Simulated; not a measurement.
# GdPd2Al3, r2SCAN: a self-consistent calculation at fixed positions

Program: an electronic-structure code (development build), plane waves with its own PAW datasets. The cell is disordered. It was generated, and needn't be a real material.

## Input

Lengths are in Å, energies in eV and positions fractional. Keys for the starting density, mixing and convergence are left out.

```yaml
crystal:
  lattice:
    - [5.030387, -0.451025, 0.149621]
    - [-0.287392, 4.693701, 0.721456]
    - [1.310669, 0.266272, 5.134082]
  atoms:
    - { symbol: Gd, position: [0.011113, 0.090327, 0.822867] }
    - { symbol: Pd, position: [0.80707, 0.486833, 0.192747] }
    - { symbol: Pd, position: [0.274114, 0.316828, 0.224837] }
    - { symbol: Al, position: [0.69421, 0.903512, 0.42683] }
    - { symbol: Al, position: [0.41167, 0.869269, 0.074754] }
    - { symbol: Al, position: [0.580902, 0.412228, 0.727511] }
kpoints:
  mp_grid: { grid: [4, 4, 4], shift: [0.0, 0.5, 0.0] }
magnetization:
  spin_polarized: false
scf:
  occupations: { method: fermi_dirac }
  lower_state_search: standard
hamiltonian:
  pseudopotentials: { kind: paw }
  xc: r2scan
basis:
  ecutwfc: 500
```

## Result

- Free energy: -24932.6066 eV per cell, -4155.4344 eV per atom (its zero depends on the PAW datasets)
- Energy extrapolated to zero smearing: -24932.5295 eV per cell
- Valence electrons: 63
- k-points at the start of the run: 32
- Spin: not polarised

Electrons near each atom are the smooth valence density's integral over a sphere (radii in Å: Gd 1.40, Pd 1.40, Al 1.40). The spheres may overlap, only waves up to 11 Å⁻¹ are summed, and the values aren't ionic charges.

| Atom | Electrons |
|---|---|
| Gd 1 | 15.96 |
| Pd 2 | 17.39 |
| Pd 3 | 17.45 |
| Al 4 | 2.09 |
| Al 5 | 2.15 |
| Al 6 | 2.13 |

Long-wave Fourier components of the smooth valence density, as its integral over the cell times exp(-iG·r), in electrons:

| h k l | d, Å | Re | Im |
|---|---|---|---|
| 0 0 1 | 4.970 | 13.9 | -16.4 |
| 1 0 0 | 4.763 | 13.8 | -0.31 |
| 0 1 0 | 4.581 | -8.21 | -21.0 |
| 1 0 1 | 4.122 | 5.80 | 9.03 |
| 0 1 1 | 3.839 | -7.13 | 21.0 |
| 1 -1 0 | 3.699 | 17.8 | -2.36 |
| 1 1 1 | 3.088 | 2.53 | 14.9 |
| 1 -1 1 | 3.041 | -7.20 | 1.01 |
| 0 1 -1 | 3.037 | 4.98 | -27.5 |
| 1 0 -1 | 3.011 | 6.32 | -6.14 |
| 1 1 0 | 3.010 | -4.64 | -11.3 |
| 1 -1 -1 | 2.899 | 14.0 | -3.23 |
| 1 0 2 | 2.543 | -3.14 | 8.07 |
| 0 0 2 | 2.485 | -21.9 | -2.53 |

This state isn't known to be the ground state.
